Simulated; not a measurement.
# O, r2SCAN: a self-consistent calculation at fixed positions

Program: an electronic-structure code (development build), plane waves with its own PAW datasets. The system is an isolated atom, molecule or cluster in a periodic box.

## Input

Lengths are in Å, energies in eV and positions fractional. Keys for the starting density, mixing and convergence are left out.

```yaml
crystal:
  lattice:
    - [11.138273, 0.0, 0.0]
    - [0.0, 9.533751, 0.0]
    - [0.0, 0.0, 9.086885]
  atoms:
    - { symbol: O, position: [0.532823, 0.302278, 0.676009] }
kpoints:
  mp_grid: { grid: [1, 1, 1], shift: [0.0, 0.0, 0.0] }
magnetization:
  spin_polarized: false
scf:
  occupations: { method: fermi_dirac }
  lower_state_search: "off"
hamiltonian:
  pseudopotentials: { kind: paw }
  xc: r2scan
basis:
  ecutwfc: 500
```

## Result

- Free energy: -560.6442 eV per cell, -560.6442 eV per atom (its zero depends on the PAW datasets)
- Energy extrapolated to zero smearing: -560.4533 eV per cell
- Valence electrons: 6
- k-points at the start of the run: 1
- Spin: not polarised

Electrons near each atom are the smooth valence density's integral over a sphere (radii in Å: O 0.95). The spheres may overlap, only waves up to 11 Å⁻¹ are summed, and the values aren't ionic charges.

| Atom | Electrons |
|---|---|
| O 1 | 5.02 |

Long-wave Fourier components of the smooth valence density, as its integral over the cell times exp(-iG·r), in electrons:

| h k l | d, Å | Re | Im |
|---|---|---|---|
| 1 0 0 | 11.138 | -5.71 | 1.19 |
| 0 1 0 | 9.534 | -1.86 | -5.47 |
| 0 0 1 | 9.087 | -2.58 | 5.14 |
| 1 1 0 | 7.243 | 2.86 | 4.83 |
| 1 -1 0 | 7.243 | 0.68 | -5.57 |
| 1 0 1 | 7.041 | 1.43 | -5.41 |
| 1 0 -1 | 7.041 | 3.48 | 4.38 |
| 0 1 1 | 6.578 | 5.48 | 0.75 |
| 0 1 -1 | 6.578 | -3.88 | 3.95 |
| 1 1 1 | 5.664 | -5.38 | 0.38 |
| 1 1 -1 | 5.664 | 2.91 | -4.53 |
| 1 -1 1 | 5.664 | 4.49 | 2.98 |
| 1 -1 -1 | 5.664 | -5.07 | 1.81 |
| 2 0 0 | 5.569 | 4.92 | -2.15 |

This state isn't known to be the ground state.
